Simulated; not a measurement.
# V2Mn4O8, a composed functional: a self-consistent calculation at fixed positions

Program: an electronic-structure code (development build), plane waves with its own PAW datasets. The cell is a known structure type with other elements put in, at an estimated volume. It was generated, and needn't be a real material.

## Input

Lengths are in Å, energies in eV and positions fractional. Keys for the starting density, mixing and convergence are left out.

```yaml
crystal:
  lattice:
    - [0.0, 4.16192785, 4.16192785]
    - [4.16192785, 0.0, 4.16192785]
    - [4.16192785, 4.16192785, 0.0]
  atoms:
    - { symbol: V, position: [0.125, 0.125, 0.125] }
    - { symbol: V, position: [0.875, 0.875, 0.875] }
    - { symbol: Mn, position: [0.5, 0.5, 0.5] }
    - { symbol: Mn, position: [0.0, 0.5, 0.5] }
    - { symbol: Mn, position: [0.5, 0.5, 0.0] }
    - { symbol: Mn, position: [0.5, 0.0, 0.5] }
    - { symbol: O, position: [0.2616, 0.2616, 0.2616] }
    - { symbol: O, position: [0.2848, 0.7384, 0.7384] }
    - { symbol: O, position: [0.2616, 0.2616, 0.7152] }
    - { symbol: O, position: [0.7384, 0.2848, 0.7384] }
    - { symbol: O, position: [0.7152, 0.2616, 0.2616] }
    - { symbol: O, position: [0.7384, 0.7384, 0.7384] }
    - { symbol: O, position: [0.2616, 0.7152, 0.2616] }
    - { symbol: O, position: [0.7384, 0.7384, 0.2848] }
kpoints:
  mp_grid: { grid: [4, 4, 4], shift: [0.0, 0.0, 0.0] }
magnetization:
  spin_polarized: false
scf:
  occupations: { method: fermi_dirac, width: 0.0351 }
  lower_state_search: "off"
hamiltonian:
  pseudopotentials: { kind: paw }
  xc: { exchange: { rpw86: 0.45, pbe: 0.55 }, correlation: lda }
basis:
  ecutwfc: 420
```

## Result

- Free energy: -26262.2374 eV per cell, -1875.8741 eV per atom (its zero depends on the PAW datasets)
- Energy extrapolated to zero smearing: -26262.1624 eV per cell
- Valence electrons: 134
- k-points at the start of the run: 8
- Spin: not polarised

Electrons near each atom are the smooth valence density's integral over a sphere (radii in Å: V 1.40, Mn 1.40, O 0.95). The spheres may overlap, only waves up to 11 Å⁻¹ are summed, and the values aren't ionic charges.

| Atom | Electrons |
|---|---|
| V 1 | 12.54 |
| V 2 | 12.54 |
| Mn 3 | 15.31 |
| Mn 4 | 15.31 |
| Mn 5 | 15.31 |
| Mn 6 | 15.31 |
| O 7 | 5.78 |
| O 8 | 5.78 |
| O 9 | 5.78 |
| O 10 | 5.78 |
| O 11 | 5.78 |
| O 12 | 5.78 |
| O 13 | 5.78 |
| O 14 | 5.78 |

Long-wave Fourier components of the smooth valence density, as its integral over the cell times exp(-iG·r), in electrons:

| h k l | d, Å | Re | Im |
|---|---|---|---|
| 0 0 1 | 4.806 | -15.2 | 0.00 |
| 0 1 0 | 4.806 | -15.2 | 0.00 |
| 1 0 0 | 4.806 | -15.2 | 0.00 |
| 1 1 1 | 4.806 | 15.2 | 0.00 |
| 0 1 -1 | 2.943 | 17.1 | 0.00 |
| 1 0 -1 | 2.943 | 17.1 | 0.00 |
| 1 1 2 | 2.943 | -17.1 | 0.00 |
| 1 -1 0 | 2.943 | 17.1 | 0.00 |
| 1 2 1 | 2.943 | -17.1 | 0.00 |
| 2 1 1 | 2.943 | -17.1 | 0.00 |
| 0 1 2 | 2.510 | -27.7 | 0.00 |
| 0 2 1 | 2.510 | -27.7 | 0.00 |
| 1 0 2 | 2.510 | -27.7 | 0.00 |
| 1 1 -1 | 2.510 | 27.7 | 0.00 |

This state isn't known to be the ground state.
